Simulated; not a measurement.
# Bi2IBr4Lu, PBE with spin-orbit coupling: a self-consistent calculation at fixed positions

Program: an electronic-structure code (development build), plane waves with its own PAW datasets. The cell is a known structure type with other elements put in, at an estimated volume. It was generated, and needn't be a real material.

## Input

Lengths are in Å, energies in eV and positions fractional. Keys for the starting density, mixing and convergence are left out.

```yaml
crystal:
  lattice:
    - [4.500069, 0.0, 0.0]
    - [0.0, 4.500069, 0.0]
    - [0.0, 0.0, 11.094149]
  atoms:
    - { symbol: Bi, position: [0.5, 0.5, 0.7428] }
    - { symbol: Bi, position: [0.5, 0.5, 0.2572] }
    - { symbol: I, position: [0.0, 0.0, 0.5] }
    - { symbol: Br, position: [0.5, 0.0, 0.86] }
    - { symbol: Br, position: [0.0, 0.5, 0.86] }
    - { symbol: Br, position: [0.5, 0.0, 0.14] }
    - { symbol: Br, position: [0.0, 0.5, 0.14] }
    - { symbol: Lu, position: [0.0, 0.0, 0.0] }
kpoints:
  mp_grid: { grid: [4, 4, 2], shift: [0.0, 0.0, 0.5] }
magnetization:
  noncollinear: true
  spin_orbit: true
scf:
  occupations: { method: fermi_dirac, width: 0.0388 }
hamiltonian:
  pseudopotentials: { kind: paw_fr }
  xc: pbe
basis:
  ecutwfc: 420
```

## Result

- Free energy: -58274.2972 eV per cell, -7284.2871 eV per atom (its zero depends on the PAW datasets)
- Energy extrapolated to zero smearing: -58274.2858 eV per cell
- Valence electrons: 100
- k-points at the start of the run: 6
- Spin: spinor wavefunctions, with every site's spin moment under 0.01 μB

Electrons near each atom are the smooth valence density's integral over a sphere (radii in Å: Bi 1.40, I 1.40, Br 1.40, Lu 1.40). The spheres may overlap, only waves up to 11 Å⁻¹ are summed, and the values aren't ionic charges.

| Atom | Electrons |
|---|---|
| Bi 1 | 13.06 |
| Bi 2 | 13.06 |
| I 3 | 15.03 |
| Br 4 | 6.43 |
| Br 5 | 6.43 |
| Br 6 | 6.43 |
| Br 7 | 6.43 |
| Lu 8 | 23.14 |

Long-wave Fourier components of the smooth valence density, as its integral over the cell times exp(-iG·r), in electrons:

| h k l | d, Å | Re | Im |
|---|---|---|---|
| 0 0 1 | 11.094 | 23.0 | 0.00 |
| 0 0 2 | 5.547 | 8.57 | 0.00 |
| 0 1 0 | 4.500 | 12.0 | 0.00 |
| 1 0 0 | 4.500 | 12.0 | 0.00 |
| 0 1 1 | 4.170 | 8.20 | 0.00 |
| 0 1 -1 | 4.170 | 8.20 | 0.00 |
| 1 0 1 | 4.170 | 8.20 | 0.00 |
| 1 0 -1 | 4.170 | 8.20 | 0.00 |
| 0 0 3 | 3.698 | -3.70 | 0.00 |
| 0 1 2 | 3.495 | 48.3 | 0.00 |
| 0 1 -2 | 3.495 | 48.3 | 0.00 |
| 1 0 2 | 3.495 | 48.3 | 0.00 |
| 1 0 -2 | 3.495 | 48.3 | 0.00 |
| 1 1 0 | 3.182 | 32.6 | 0.00 |

This state isn't known to be the ground state.
